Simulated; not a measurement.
# IrBa2ZnO6, PBE: a self-consistent calculation at fixed positions

Program: an electronic-structure code (development build), plane waves with its own PAW datasets. The cell is a known structure type with other elements put in, then strained and with its atoms displaced. It was generated, and needn't be a real material.

## Input

Lengths are in Å, energies in eV and positions fractional. Keys for the starting density, mixing and convergence are left out.

```yaml
crystal:
  lattice:
    - [0.05615, 3.991918, 4.111923]
    - [4.009308, -0.063093, 4.231167]
    - [4.029872, 4.131726, -0.083658]
  atoms:
    - { symbol: Ir, position: [0.989279, 0.997815, 0.026367] }
    - { symbol: Ba, position: [0.230612, 0.260935, 0.231301] }
    - { symbol: Ba, position: [0.743233, 0.768579, 0.751658] }
    - { symbol: Zn, position: [0.529441, 0.470254, 0.505409] }
    - { symbol: O, position: [0.756457, 0.207303, 0.22493] }
    - { symbol: O, position: [0.243927, 0.743264, 0.232435] }
    - { symbol: O, position: [0.217748, 0.798237, 0.765779] }
    - { symbol: O, position: [0.776358, 0.211402, 0.783367] }
    - { symbol: O, position: [0.212526, 0.219876, 0.758602] }
    - { symbol: O, position: [0.780612, 0.766272, 0.227589] }
kpoints:
  mp_grid: { grid: [4, 4, 4], shift: [0.5, 0.0, 0.5] }
magnetization:
  spin_polarized: false
scf:
  occupations: { method: fermi_dirac }
  lower_state_search: "off"
hamiltonian:
  pseudopotentials: { kind: paw }
  xc: pbe
basis:
  ecutwfc: 420
```

## Result

- Free energy: -30557.3491 eV per cell, -3055.7349 eV per atom (its zero depends on the PAW datasets)
- Energy extrapolated to zero smearing: -30557.2368 eV per cell
- Valence electrons: 85
- k-points at the start of the run: 32
- Spin: not polarised

Electrons near each atom are the smooth valence density's integral over a sphere (radii in Å: Ir 1.40, Ba 1.40, Zn 1.40, O 0.95). The spheres may overlap, only waves up to 11 Å⁻¹ are summed, and the values aren't ionic charges.

| Atom | Electrons |
|---|---|
| Ir 1 | 18.17 |
| Ba 2 | 7.41 |
| Ba 3 | 7.40 |
| Zn 4 | 10.97 |
| O 5 | 5.99 |
| O 6 | 5.69 |
| O 7 | 5.72 |
| O 8 | 5.74 |
| O 9 | 5.69 |
| O 10 | 5.74 |

Long-wave Fourier components of the smooth valence density, as its integral over the cell times exp(-iG·r), in electrons:

| h k l | d, Å | Re | Im |
|---|---|---|---|
| 0 0 1 | 4.821 | 7.95 | -1.65 |
| 0 1 0 | 4.787 | 9.30 | -1.46 |
| 1 1 1 | 4.698 | 9.09 | -0.10 |
| 1 0 0 | 4.610 | 8.29 | 2.71 |
| 1 1 0 | 4.209 | 21.8 | 1.97 |
| 1 0 1 | 4.089 | 21.4 | -1.78 |
| 0 1 1 | 3.991 | 22.1 | 1.78 |
| 0 1 -1 | 3.008 | 16.0 | 0.48 |
| 1 2 1 | 2.910 | 17.1 | 0.00 |
| 1 1 2 | 2.884 | 15.6 | -1.77 |
| 1 0 -1 | 2.883 | 15.4 | 0.73 |
| 2 1 1 | 2.864 | 15.5 | -0.40 |
| 1 -1 0 | 2.829 | 15.1 | -0.64 |
| 1 2 0 | 2.556 | 0.53 | -0.74 |

This state isn't known to be the ground state.
